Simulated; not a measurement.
# Cs2PbCl6, r2SCAN0: a self-consistent calculation at fixed positions

Program: an electronic-structure code (development build), plane waves with its own PAW datasets. The cell is a known structure type with other elements put in, then strained and with its atoms displaced. It was generated, and needn't be a real material.

## Input

Lengths are in Å, energies in eV and positions fractional. Keys for the starting density, mixing and convergence are left out.

```yaml
crystal:
  lattice:
    - [-0.037984, 5.117194, 5.092686]
    - [5.039246, -0.01838, 5.073081]
    - [5.068268, 5.126611, -0.047401]
  atoms:
    - { symbol: Cs, position: [0.270792, 0.23568, 0.250268] }
    - { symbol: Cs, position: [0.853067, 0.675338, 0.726986] }
    - { symbol: Pb, position: [0.965735, 0.060956, 0.941851] }
    - { symbol: Cl, position: [0.746676, 0.244485, 0.251812] }
    - { symbol: Cl, position: [0.301867, 0.750586, 0.251756] }
    - { symbol: Cl, position: [0.259568, 0.797084, 0.734727] }
    - { symbol: Cl, position: [0.765168, 0.256225, 0.745071] }
    - { symbol: Cl, position: [0.250425, 0.170059, 0.794632] }
    - { symbol: Cl, position: [0.801692, 0.725096, 0.248747] }
kpoints:
  mp_grid: { grid: [2, 2, 2], shift: [0, 0, 0] }
magnetization:
  spin_polarized: false
scf:
  occupations: { method: fermi_dirac }
hamiltonian:
  pseudopotentials: { kind: paw }
  xc: r2scan0
basis:
  ecutwfc: 500
```

## Result

The hybrid ran on the mesh above. Its free energy and density were then corrected to a 3×3×3 mesh, by adding the change that an r2SCAN run showed between the two meshes.

- Free energy: -29800.7014 eV per cell, -3311.1890 eV per atom (its zero depends on the PAW datasets)
- Valence electrons: 74
- k-points at the start of the run: 8
- Spin: not polarised

Electrons near each atom are the smooth valence density's integral over a sphere (radii in Å: Cs 1.40, Pb 1.40, Cl 1.28). The spheres may overlap, only waves up to 11 Å⁻¹ are summed, and the values aren't ionic charges.

| Atom | Electrons |
|---|---|
| Cs 1 | 6.69 |
| Cs 2 | 6.70 |
| Pb 3 | 12.57 |
| Cl 4 | 6.21 |
| Cl 5 | 6.22 |
| Cl 6 | 6.29 |
| Cl 7 | 6.55 |
| Cl 8 | 6.46 |
| Cl 9 | 6.18 |

Long-wave Fourier components of the smooth valence density, as the integral over the cell of the density times exp(-iG·r), in electrons:

| h k l | d, Å | Re | Im |
|---|---|---|---|
| 0 0 1 | 5.926 | 10.5 | 3.27 |
| 1 0 0 | 5.912 | 14.2 | 0.85 |
| 0 1 0 | 5.881 | 11.8 | -4.04 |
| 1 1 1 | 5.853 | 13.7 | 2.15 |
| 1 0 1 | 5.131 | 8.88 | 8.80 |
| 1 1 0 | 5.106 | 10.2 | -6.47 |
| 0 1 1 | 5.072 | 11.0 | -1.12 |
| 0 1 -1 | 3.629 | 6.43 | -9.24 |
| 1 0 -1 | 3.623 | 6.94 | -5.91 |
| 1 -1 0 | 3.611 | 3.39 | -3.02 |
| 2 1 1 | 3.610 | 7.75 | 3.92 |
| 1 1 2 | 3.604 | 6.83 | 6.47 |
| 1 2 1 | 3.575 | 8.94 | -2.69 |
| 1 0 2 | 3.096 | 5.16 | 5.78 |

This state isn't known to be the ground state.
